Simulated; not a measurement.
# YS, a composed functional: a self-consistent calculation at fixed positions

Program: an electronic-structure code (development build), plane waves with its own PAW datasets. The cell matches entry 1539528 of the Crystallography Open Database, at 1.006 times its volume per atom.

## Input

Lengths are in Å, energies in eV and positions fractional. Keys for the starting density, mixing and convergence are left out.

```yaml
crystal:
  lattice:
    - [0.0, 2.7488, 2.7488]
    - [2.7488, 0.0, 2.7488]
    - [2.7488, 2.7488, 0.0]
  atoms:
    - { symbol: "Y", position: [0.5, 0.5, 0.5] }
    - { symbol: S, position: [0.0, 0.0, 0.0] }
kpoints:
  mp_grid: { grid: [6, 6, 6], shift: [0.0, 0.0, 0.0] }
magnetization:
  spin_polarized: false
scf:
  occupations: { method: fermi_dirac }
  lower_state_search: "off"
hamiltonian:
  pseudopotentials: { kind: paw }
  xc: { exchange: { b88: 0.21, slater: 0.79 }, correlation: pbesol }
basis:
  ecutwfc: 420
```

## Result

- Free energy: -4613.9332 eV per cell, -2306.9666 eV per atom (its zero depends on the PAW datasets)
- Energy extrapolated to zero smearing: -4613.9248 eV per cell
- Valence electrons: 17
- k-points at the start of the run: 16
- Spin: not polarised

Electrons near each atom are the smooth valence density's integral over a sphere (radii in Å: Y 1.40, S 1.32). The spheres may overlap, only waves up to 11 Å⁻¹ are summed, and the values aren't ionic charges.

| Atom | Electrons |
|---|---|
| Y 1 | 8.99 |
| S 2 | 5.46 |

Long-wave Fourier components of the smooth valence density, as its integral over the cell times exp(-iG·r), in electrons:

| h k l | d, Å | Re | Im |
|---|---|---|---|
| 0 0 1 | 3.174 | -2.71 | 0.00 |
| 0 1 0 | 3.174 | -2.71 | 0.00 |
| 1 0 0 | 3.174 | -2.71 | 0.00 |
| 1 1 1 | 3.174 | -2.71 | 0.00 |
| 0 1 1 | 2.749 | 6.91 | 0.00 |
| 1 0 1 | 2.749 | 6.91 | 0.00 |
| 1 1 0 | 2.749 | 6.91 | 0.00 |
| 0 1 -1 | 1.944 | 3.35 | 0.00 |
| 1 0 -1 | 1.944 | 3.35 | 0.00 |
| 1 1 2 | 1.944 | 3.35 | 0.00 |
| 1 -1 0 | 1.944 | 3.35 | 0.00 |
| 1 2 1 | 1.944 | 3.35 | 0.00 |
| 2 1 1 | 1.944 | 3.35 | 0.00 |
| 0 1 2 | 1.658 | -1.61 | 0.00 |

This state isn't known to be the ground state.
